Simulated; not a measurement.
# MnCs2Cl6, r2SCAN: a self-consistent calculation at fixed positions

Program: an electronic-structure code (development build), plane waves with its own PAW datasets. The cell is a known structure type with other elements put in, at an estimated volume. It was generated, and needn't be a real material.

## Input

Lengths are in Å, energies in eV and positions fractional. Keys for the starting density, mixing and convergence are left out.

```yaml
crystal:
  lattice:
    - [0.0, 5.27030085, 5.27030085]
    - [5.27030085, 0.0, 5.27030085]
    - [5.27030085, 5.27030085, 0.0]
  atoms:
    - { symbol: Mn, position: [0.0, 0.0, 0.0], spin: 3.0 }
    - { symbol: Cs, position: [0.25, 0.25, 0.25] }
    - { symbol: Cs, position: [0.75, 0.75, 0.75] }
    - { symbol: Cl, position: [0.789803109, 0.210196891, 0.210196891] }
    - { symbol: Cl, position: [0.210196891, 0.789803109, 0.789803109] }
    - { symbol: Cl, position: [0.210196891, 0.789803109, 0.210196891] }
    - { symbol: Cl, position: [0.789803109, 0.210196891, 0.789803109] }
    - { symbol: Cl, position: [0.210196891, 0.210196891, 0.789803109] }
    - { symbol: Cl, position: [0.789803109, 0.789803109, 0.210196891] }
kpoints:
  mp_grid: { grid: [3, 3, 3], shift: [0.0, 0.0, 0.0] }
magnetization:
  spin_polarized: true
scf:
  occupations: { method: gaussian, width: 0.0774 }
hamiltonian:
  pseudopotentials: { kind: paw }
  xc: r2scan
basis:
  ecutwfc: 500
```

## Result

- Free energy: -21792.6688 eV per cell, -2421.4076 eV per atom (its zero depends on the PAW datasets)
- Energy extrapolated to zero smearing: -21792.6688 eV per cell
- Valence electrons: 75
- k-points at the start of the run: 4
- Spin: collinear
- Total spin moment of the cell: about 3.0 μB

Electrons near each atom are the smooth valence density's integral over a sphere (radii in Å: Mn 1.40, Cs 1.40, Cl 1.28). The spheres may overlap, only waves up to 11 Å⁻¹ are summed, and the values aren't ionic charges. The spin moments are the program's own, from other spheres that don't overlap.

| Atom | Electrons | Spin moment, μB |
|---|---|---|
| Mn 1 | 15.03 | 2.76 |
| Cs 2 | 6.67 | 0.01 |
| Cs 3 | 6.67 | 0.01 |
| Cl 4 | 6.26 | -0.01 |
| Cl 5 | 6.26 | -0.01 |
| Cl 6 | 6.26 | -0.01 |
| Cl 7 | 6.26 | -0.01 |
| Cl 8 | 6.26 | -0.01 |
| Cl 9 | 6.26 | -0.01 |

Long-wave Fourier components of the smooth valence density, as its integral over the cell times exp(-iG·r), in electrons:

| h k l | d, Å | Re | Im |
|---|---|---|---|
| 0 0 1 | 6.086 | 22.2 | 0.00 |
| 0 1 0 | 6.086 | 22.2 | 0.00 |
| 1 0 0 | 6.086 | 22.2 | 0.00 |
| 1 1 1 | 6.086 | 22.2 | 0.00 |
| 0 1 1 | 5.270 | 13.5 | 0.00 |
| 1 0 1 | 5.270 | 13.5 | 0.00 |
| 1 1 0 | 5.270 | 13.5 | 0.00 |
| 0 1 -1 | 3.727 | 13.0 | 0.00 |
| 1 0 -1 | 3.727 | 13.0 | 0.00 |
| 1 1 2 | 3.727 | 13.0 | 0.00 |
| 1 2 1 | 3.727 | 13.0 | 0.00 |
| 1 -1 0 | 3.727 | 13.0 | 0.00 |
| 2 1 1 | 3.727 | 13.0 | 0.00 |
| 0 1 2 | 3.178 | 9.03 | 0.00 |

This state isn't known to be the ground state.
